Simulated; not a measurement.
# Hg2Cl8K2, r2SCAN: a self-consistent calculation at fixed positions

Program: an electronic-structure code (development build), plane waves with its own PAW datasets. The cell is a known structure type with other elements put in, at an estimated volume. It was generated, and needn't be a real material.

## Input

Lengths are in Å, energies in eV and positions fractional. Keys for the starting density, mixing and convergence are left out.

```yaml
crystal:
  lattice:
    - [0.0, 6.916254, 0.0]
    - [6.916254, 0.0, 0.0]
    - [3.458127, 3.458127, -7.690469]
  atoms:
    - { symbol: Hg, position: [0.375, 0.125, 0.75] }
    - { symbol: Hg, position: [0.625, 0.875, 0.25] }
    - { symbol: Cl, position: [0.7084, 0.3717, 0.5796] }
    - { symbol: Cl, position: [0.8717, 0.712, 0.0796] }
    - { symbol: Cl, position: [0.212, 0.0487, 0.5796] }
    - { symbol: Cl, position: [0.5487, 0.2084, 0.0796] }
    - { symbol: Cl, position: [0.2916, 0.6283, 0.4204] }
    - { symbol: Cl, position: [0.1283, 0.288, 0.9204] }
    - { symbol: Cl, position: [0.788, 0.9513, 0.4204] }
    - { symbol: Cl, position: [0.4513, 0.7916, 0.9204] }
    - { symbol: K, position: [0.875, 0.625, 0.75] }
    - { symbol: K, position: [0.125, 0.375, 0.25] }
kpoints:
  mp_grid: { grid: [3, 3, 3], shift: [0.0, 0.0, 0.5] }
magnetization:
  spin_polarized: false
scf:
  occupations: { method: cold, width: 0.0192 }
  lower_state_search: "off"
hamiltonian:
  pseudopotentials: { kind: paw }
  xc: r2scan
basis:
  ecutwfc: 500
```

## Result

- Free energy: -39420.3823 eV per cell, -3285.0319 eV per atom (its zero depends on the PAW datasets)
- Energy extrapolated to zero smearing: -39420.3819 eV per cell
- Valence electrons: 114
- k-points at the start of the run: 6
- Spin: not polarised

Electrons near each atom are the smooth valence density's integral over a sphere (radii in Å: Hg 1.40, Cl 1.28, K 1.40). The spheres may overlap, only waves up to 11 Å⁻¹ are summed, and the values aren't ionic charges.

| Atom | Electrons |
|---|---|
| Hg 1 | 18.59 |
| Hg 2 | 18.59 |
| Cl 3 | 6.16 |
| Cl 4 | 6.16 |
| Cl 5 | 6.16 |
| Cl 6 | 6.16 |
| Cl 7 | 6.16 |
| Cl 8 | 6.16 |
| Cl 9 | 6.16 |
| Cl 10 | 6.16 |
| K 11 | 7.81 |
| K 12 | 7.81 |

Long-wave Fourier components of the smooth valence density, as its integral over the cell times exp(-iG·r), in electrons:

| h k l | d, Å | Re | Im |
|---|---|---|---|
| 0 1 0 | 6.308 | 17.7 | 0.00 |
| 0 1 1 | 6.308 | 17.7 | 0.00 |
| 1 0 0 | 6.308 | -17.7 | 0.00 |
| 1 0 1 | 6.308 | 17.7 | 0.00 |
| 1 1 0 | 4.127 | -43.0 | 0.00 |
| 1 1 2 | 4.127 | 43.0 | 0.00 |
| 1 -1 1 | 4.127 | 43.0 | 0.00 |
| 1 -1 -1 | 4.127 | -43.0 | 0.00 |
| 0 1 2 | 4.119 | -19.3 | 0.00 |
| 0 1 -1 | 4.119 | -19.3 | 0.00 |
| 1 0 2 | 4.119 | 19.3 | 0.00 |
| 1 0 -1 | 4.119 | -19.3 | 0.00 |
| 0 0 2 | 3.845 | -21.6 | 0.00 |
| 0 2 1 | 3.458 | 14.9 | 0.00 |

This state isn't known to be the ground state.
